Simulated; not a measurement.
# Ir6Hf2Cl8, PBE: a self-consistent calculation at fixed positions

Program: an electronic-structure code (development build), plane waves with its own PAW datasets. The cell is a known structure type with other elements put in, then strained and with its atoms displaced. It was generated, and needn't be a real material.

## Input

Lengths are in Å, energies in eV and positions fractional. Keys for the starting density, mixing and convergence are left out.

```yaml
crystal:
  lattice:
    - [9.524879, 0.015181, 0.000645]
    - [-4.749293, 8.265122, 0.060888]
    - [0.000298, 0.032652, 4.391698]
  atoms:
    - { symbol: Ir, position: [0.05442, 0.32369, 0.137386] }
    - { symbol: Ir, position: [0.737455, 0.079131, 0.672015] }
    - { symbol: Ir, position: [0.694875, 0.767664, 0.257634] }
    - { symbol: Ir, position: [0.907189, 0.679777, 0.6803] }
    - { symbol: Ir, position: [0.240091, 0.943587, 0.301291] }
    - { symbol: Ir, position: [0.319379, 0.230064, 0.779017] }
    - { symbol: Hf, position: [0.32446, 0.671853, 0.688574] }
    - { symbol: Hf, position: [0.67393, 0.321336, 0.222484] }
    - { symbol: Cl, position: [0.997477, 0.998461, 0.057359] }
    - { symbol: Cl, position: [0.005755, 0.05079, 0.492877] }
    - { symbol: Cl, position: [0.390971, 0.469391, 0.261478] }
    - { symbol: Cl, position: [0.99973, 0.377179, 0.740035] }
    - { symbol: Cl, position: [0.57682, 0.00279, 0.294087] }
    - { symbol: Cl, position: [0.603909, 0.557888, 0.76238] }
    - { symbol: Cl, position: [0.034632, 0.588368, 0.235359] }
    - { symbol: Cl, position: [0.427426, 0.023454, 0.670222] }
kpoints:
  mp_grid: { grid: [2, 2, 4], shift: [0.5, 0.5, 0.0] }
magnetization:
  spin_polarized: false
scf:
  occupations: { method: fermi_dirac }
  lower_state_search: "off"
hamiltonian:
  pseudopotentials: { kind: paw }
  xc: pbe
basis:
  ecutwfc: 420
```

## Result

- Free energy: -111665.4133 eV per cell, -6979.0883 eV per atom (its zero depends on the PAW datasets)
- Energy extrapolated to zero smearing: -111665.0869 eV per cell
- Valence electrons: 210
- k-points at the start of the run: 8
- Spin: not polarised

Electrons near each atom are the smooth valence density's integral over a sphere (radii in Å: Ir 1.40, Hf 1.40, Cl 1.28). The spheres may overlap, only waves up to 11 Å⁻¹ are summed, and the values aren't ionic charges.

| Atom | Electrons |
|---|---|
| Ir 1 | 16.15 |
| Ir 2 | 15.83 |
| Ir 3 | 15.44 |
| Ir 4 | 15.46 |
| Ir 5 | 15.64 |
| Ir 6 | 15.44 |
| Hf 7 | 23.42 |
| Hf 8 | 23.42 |
| Cl 9 | 6.38 |
| Cl 10 | 6.40 |
| Cl 11 | 6.12 |
| Cl 12 | 6.77 |
| Cl 13 | 6.52 |
| Cl 14 | 6.15 |
| Cl 15 | 6.14 |
| Cl 16 | 6.40 |

Long-wave Fourier components of the smooth valence density, as its integral over the cell times exp(-iG·r), in electrons:

| h k l | d, Å | Re | Im |
|---|---|---|---|
| 0 1 0 | 8.272 | -0.50 | -5.33 |
| 1 0 0 | 8.266 | -2.42 | 2.33 |
| 1 -1 0 | 8.243 | -11.1 | 1.70 |
| 1 1 0 | 4.779 | 5.37 | -1.35 |
| 1 -2 0 | 4.766 | 7.97 | -11.9 |
| 2 -1 0 | 4.762 | 10.8 | 3.49 |
| 0 0 1 | 4.391 | -13.8 | -2.77 |
| 0 2 0 | 4.136 | -19.7 | -8.59 |
| 2 0 0 | 4.133 | -25.6 | -0.73 |
| 2 -2 0 | 4.122 | -15.6 | -9.33 |
| 0 1 1 | 3.903 | -26.7 | -23.9 |
| 1 0 1 | 3.890 | 28.8 | -2.13 |
| 1 -1 -1 | 3.888 | 24.4 | -0.24 |
| 1 0 -1 | 3.866 | -14.3 | 3.33 |

This state isn't known to be the ground state.
